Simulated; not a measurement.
# BaNbO3, r2SCAN with spin-orbit coupling: a self-consistent calculation at fixed positions

Program: an electronic-structure code (development build), plane waves with its own PAW datasets. The cell matches entry 2002122 of the Crystallography Open Database, at 0.982 times its volume per atom.

## Input

Lengths are in Å, energies in eV and positions fractional. Keys for the starting density, mixing and convergence are left out.

```yaml
crystal:
  lattice:
    - [4.014262, 0.0, 0.0]
    - [0.0, 4.014262, 0.0]
    - [0.0, 0.0, 4.014262]
  atoms:
    - { symbol: Ba, position: [0.5, 0.5, 0.5] }
    - { symbol: Nb, position: [0.0, 0.0, 0.0], spin: 1, spin_axis: [0.0, 0.0, 1.0] }
    - { symbol: O, position: [0.0, 0.0, 0.5] }
    - { symbol: O, position: [0.5, 0.0, 0.0] }
    - { symbol: O, position: [0.0, 0.5, 0.0] }
kpoints:
  mp_grid: { grid: [5, 5, 5], shift: [0.5, 0.5, 0.5] }
magnetization:
  noncollinear: true
  spin_orbit: true
scf:
  occupations: { method: gaussian, width: 0.0193 }
hamiltonian:
  pseudopotentials: { kind: paw_fr }
  xc: r2scan
basis:
  ecutwfc: 500
```

## Result

- Free energy: -12222.6508 eV per cell, -2444.5302 eV per atom (its zero depends on the PAW datasets)
- Energy extrapolated to zero smearing: -12222.6505 eV per cell
- Valence electrons: 41
- k-points at the start of the run: 18
- Spin: spinor wavefunctions
- Total spin moment of the cell: about (0.0, 0.0, 0.0) μB

Electrons near each atom are the smooth valence density's integral over a sphere (radii in Å: Ba 1.40, Nb 1.40, O 0.95). The spheres may overlap, only waves up to 11 Å⁻¹ are summed, and the values aren't ionic charges. The spin moments are the program's own, under a smooth weight round each atom that overlaps its neighbours', so an atom can show some of a neighbour's spin and they needn't add up to the total.

| Atom | Electrons | Spin moment (x, y, z), μB |
|---|---|---|
| Ba 1 | 7.45 | 0.00, 0.00, 0.00 |
| Nb 2 | 12.10 | 0.00, 0.00, 0.02 |
| O 3 | 5.82 | 0.00, 0.00, 0.01 |
| O 4 | 5.82 | 0.00, 0.00, 0.00 |
| O 5 | 5.82 | 0.00, 0.00, 0.00 |

Long-wave Fourier components of the smooth valence density, as its integral over the cell times exp(-iG·r), in electrons:

| h k l | d, Å | Re | Im |
|---|---|---|---|
| 0 0 1 | 4.014 | 8.57 | 0.00 |
| 0 1 0 | 4.014 | 8.57 | 0.00 |
| 1 0 0 | 4.014 | 8.57 | 0.00 |
| 0 1 1 | 2.838 | 5.00 | 0.00 |
| 0 1 -1 | 2.838 | 5.00 | 0.00 |
| 1 0 1 | 2.838 | 5.00 | 0.00 |
| 1 0 -1 | 2.838 | 5.00 | 0.00 |
| 1 1 0 | 2.838 | 5.00 | 0.00 |
| 1 -1 0 | 2.838 | 5.00 | 0.00 |
| 1 1 1 | 2.318 | -7.99 | 0.00 |
| 1 1 -1 | 2.318 | -7.99 | 0.00 |
| 1 -1 1 | 2.318 | -7.99 | 0.00 |
| 1 -1 -1 | 2.318 | -7.99 | 0.00 |
| 0 0 2 | 2.007 | 13.9 | 0.00 |

This state isn't known to be the ground state.
